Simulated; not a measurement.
# O, PBE: a self-consistent calculation at fixed positions

Program: an electronic-structure code (development build), plane waves with its own PAW datasets. The system is an isolated atom, molecule or cluster in a periodic box.

## Input

Lengths are in Å, energies in eV and positions fractional. Keys for the starting density, mixing and convergence are left out.

```yaml
crystal:
  lattice:
    - [8.949418, 0.0, 0.0]
    - [0.0, 5.921185, 0.0]
    - [0.0, 0.0, 9.612326]
  atoms:
    - { symbol: O, position: [0.574918, 0.352412, 0.270979] }
kpoints:
  mp_grid: { grid: [1, 1, 1], shift: [0.0, 0.0, 0.0] }
magnetization:
  spin_polarized: false
scf:
  occupations: { method: fermi_dirac }
  lower_state_search: "off"
hamiltonian:
  pseudopotentials: { kind: paw }
  xc: pbe
basis:
  ecutwfc: 420
```

## Result

- Free energy: -560.3343 eV per cell, -560.3343 eV per atom (its zero depends on the PAW datasets)
- Energy extrapolated to zero smearing: -560.1433 eV per cell
- Valence electrons: 6
- k-points at the start of the run: 1
- Spin: not polarised

Electrons near each atom are the smooth valence density's integral over a sphere (radii in Å: O 0.95). The spheres may overlap, only waves up to 11 Å⁻¹ are summed, and the values aren't ionic charges.

| Atom | Electrons |
|---|---|
| O 1 | 5.00 |

Long-wave Fourier components of the smooth valence density, as its integral over the cell times exp(-iG·r), in electrons:

| h k l | d, Å | Re | Im |
|---|---|---|---|
| 0 0 1 | 9.612 | -0.76 | -5.72 |
| 1 0 0 | 8.949 | -5.11 | 2.60 |
| 1 0 1 | 6.550 | 3.13 | 4.55 |
| 1 0 -1 | 6.550 | -1.84 | -5.21 |
| 0 1 0 | 5.921 | -3.26 | -4.35 |
| 0 1 1 | 5.041 | -3.74 | 3.67 |
| 0 1 -1 | 5.041 | 4.57 | -2.56 |
| 1 1 0 | 4.938 | 4.67 | 2.30 |
| 1 -1 0 | 4.938 | 0.90 | -5.13 |
| 0 0 2 | 4.806 | -4.99 | 1.35 |
| 2 0 0 | 4.475 | 2.97 | -4.09 |
| 1 1 1 | 4.392 | 1.60 | -4.76 |
| 1 1 -1 | 4.392 | -2.79 | 4.18 |
| 1 -1 1 | 4.392 | -5.02 | -0.21 |

This state isn't known to be the ground state.
